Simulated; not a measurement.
# Ag2Zr2, PBE: a self-consistent calculation at fixed positions

Program: an electronic-structure code (development build), plane waves with its own PAW datasets. The cell is a crystal's, with a point defect. It was generated, and needn't be a real material.

## Input

Lengths are in Å, energies in eV and positions fractional. Keys for the starting density, mixing and convergence are left out.

```yaml
crystal:
  lattice:
    - [3.520128, -0.072716, -0.004234]
    - [-0.072716, 3.479892, -0.039139]
    - [-0.008062, -0.07452, 6.579763]
  atoms:
    - { symbol: Ag, position: [0.987664, 0.479738, 0.09633] }
    - { symbol: Zr, position: [0.498796, 0.984193, 0.899744] }
    - { symbol: Zr, position: [0.994674, 0.519636, 0.631784] }
    - { symbol: Ag, position: [0.475032, 0.983434, 0.36194] }
kpoints:
  mp_grid: { grid: [5, 5, 3], shift: [0.0, 0.5, 0.5] }
magnetization:
  spin_polarized: false
scf:
  occupations: { method: fermi_dirac }
  lower_state_search: "off"
hamiltonian:
  pseudopotentials: { kind: paw }
  xc: pbe
basis:
  ecutwfc: 420
```

## Result

- Free energy: -23548.8709 eV per cell, -5887.2177 eV per atom (its zero depends on the PAW datasets)
- Energy extrapolated to zero smearing: -23548.8308 eV per cell
- Valence electrons: 62
- k-points at the start of the run: 38
- Spin: not polarised

Electrons near each atom are the smooth valence density's integral over a sphere (radii in Å: Ag 1.40, Zr 1.40). The spheres may overlap, only waves up to 11 Å⁻¹ are summed, and the values aren't ionic charges.

| Atom | Electrons |
|---|---|
| Ag 1 | 18.24 |
| Zr 2 | 10.13 |
| Zr 3 | 9.99 |
| Ag 4 | 18.07 |

Long-wave Fourier components of the smooth valence density, as its integral over the cell times exp(-iG·r), in electrons:

| h k l | d, Å | Re | Im |
|---|---|---|---|
| 0 0 1 | 6.579 | 4.38 | -9.55 |
| 1 0 0 | 3.518 | 0.09 | -0.93 |
| 0 1 0 | 3.477 | 0.10 | 1.22 |
| 0 0 2 | 3.289 | 3.87 | 0.48 |
| 1 0 -1 | 3.106 | 10.9 | -1.35 |
| 0 1 -1 | 3.103 | -9.06 | 1.16 |
| 1 0 1 | 3.098 | 8.73 | 5.27 |
| 0 1 1 | 3.046 | -10.6 | -5.56 |
| 1 -1 0 | 2.526 | -30.9 | -0.33 |
| 1 1 0 | 2.423 | -29.0 | -4.90 |
| 0 1 -2 | 2.417 | -1.43 | -29.0 |
| 1 0 -2 | 2.406 | 1.07 | 28.8 |
| 1 0 2 | 2.399 | 6.11 | -27.7 |
| 1 -1 1 | 2.369 | -2.24 | 9.51 |

This state isn't known to be the ground state.
